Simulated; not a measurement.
# P2Mn2Be2, HSE06: a self-consistent calculation at fixed positions

Program: an electronic-structure code (development build), plane waves with its own PAW datasets. The cell is a known structure type with other elements put in, at an estimated volume. It was generated, and needn't be a real material.

## Input

Lengths are in Å, energies in eV and positions fractional. Keys for the starting density, mixing and convergence are left out.

```yaml
crystal:
  lattice:
    - [3.716341, 0.0, 0.0]
    - [0.0, 3.716341, 0.0]
    - [0.0, 0.0, 6.164824]
  atoms:
    - { symbol: P, position: [0.0, 0.5, 0.7783] }
    - { symbol: P, position: [0.5, 0.0, 0.2217] }
    - { symbol: Mn, position: [0.0, 0.5, 0.353] }
    - { symbol: Mn, position: [0.5, 0.0, 0.647] }
    - { symbol: Be, position: [0.0, 0.0, 0.0] }
    - { symbol: Be, position: [0.5, 0.5, 0.0] }
kpoints:
  mp_grid: { grid: [3, 3, 2], shift: [0, 0, 0] }
magnetization:
  spin_polarized: false
scf:
  occupations: { method: fermi_dirac }
hamiltonian:
  pseudopotentials: { kind: paw }
  xc: hse06
basis:
  ecutwfc: 420
```

## Result

The hybrid ran on the mesh above. Its free energy and density were then corrected to a 5×5×3 mesh, by adding the change that a PBE run showed between the two meshes.

- Free energy: -9487.6421 eV per cell, -1581.2737 eV per atom (its zero depends on the PAW datasets)
- Valence electrons: 44
- k-points at the start of the run: 6
- Spin: not polarised

Electrons near each atom are the smooth valence density's integral over a sphere (radii in Å: P 1.39, Mn 1.40, Be 1.31). The spheres may overlap, only waves up to 11 Å⁻¹ are summed, and the values aren't ionic charges.

| Atom | Electrons |
|---|---|
| P 1 | 4.65 |
| P 2 | 4.65 |
| Mn 3 | 14.09 |
| Mn 4 | 14.09 |
| Be 5 | 1.97 |
| Be 6 | 1.97 |

Long-wave Fourier components of the smooth valence density, as its integral over the cell times exp(-iG·r), in electrons:

| h k l | d, Å | Re | Im |
|---|---|---|---|
| 0 0 1 | 6.165 | -12.1 | 0.00 |
| 0 1 1 | 3.183 | 0.00 | 13.2 |
| 0 1 -1 | 3.183 | 0.00 | -13.2 |
| 1 0 1 | 3.183 | 0.00 | -13.2 |
| 1 0 -1 | 3.183 | 0.00 | 13.2 |
| 0 0 2 | 3.082 | -8.00 | 0.00 |
| 1 1 0 | 2.628 | -20.8 | 0.00 |
| 1 -1 0 | 2.628 | -20.8 | 0.00 |
| 1 1 1 | 2.417 | 10.8 | 0.00 |
| 1 1 -1 | 2.417 | 10.8 | 0.00 |
| 1 -1 1 | 2.417 | 10.8 | 0.00 |
| 1 -1 -1 | 2.417 | 10.8 | 0.00 |
| 0 1 2 | 2.373 | 0.00 | -17.5 |
| 0 1 -2 | 2.373 | 0.00 | 17.5 |

This state isn't known to be the ground state.
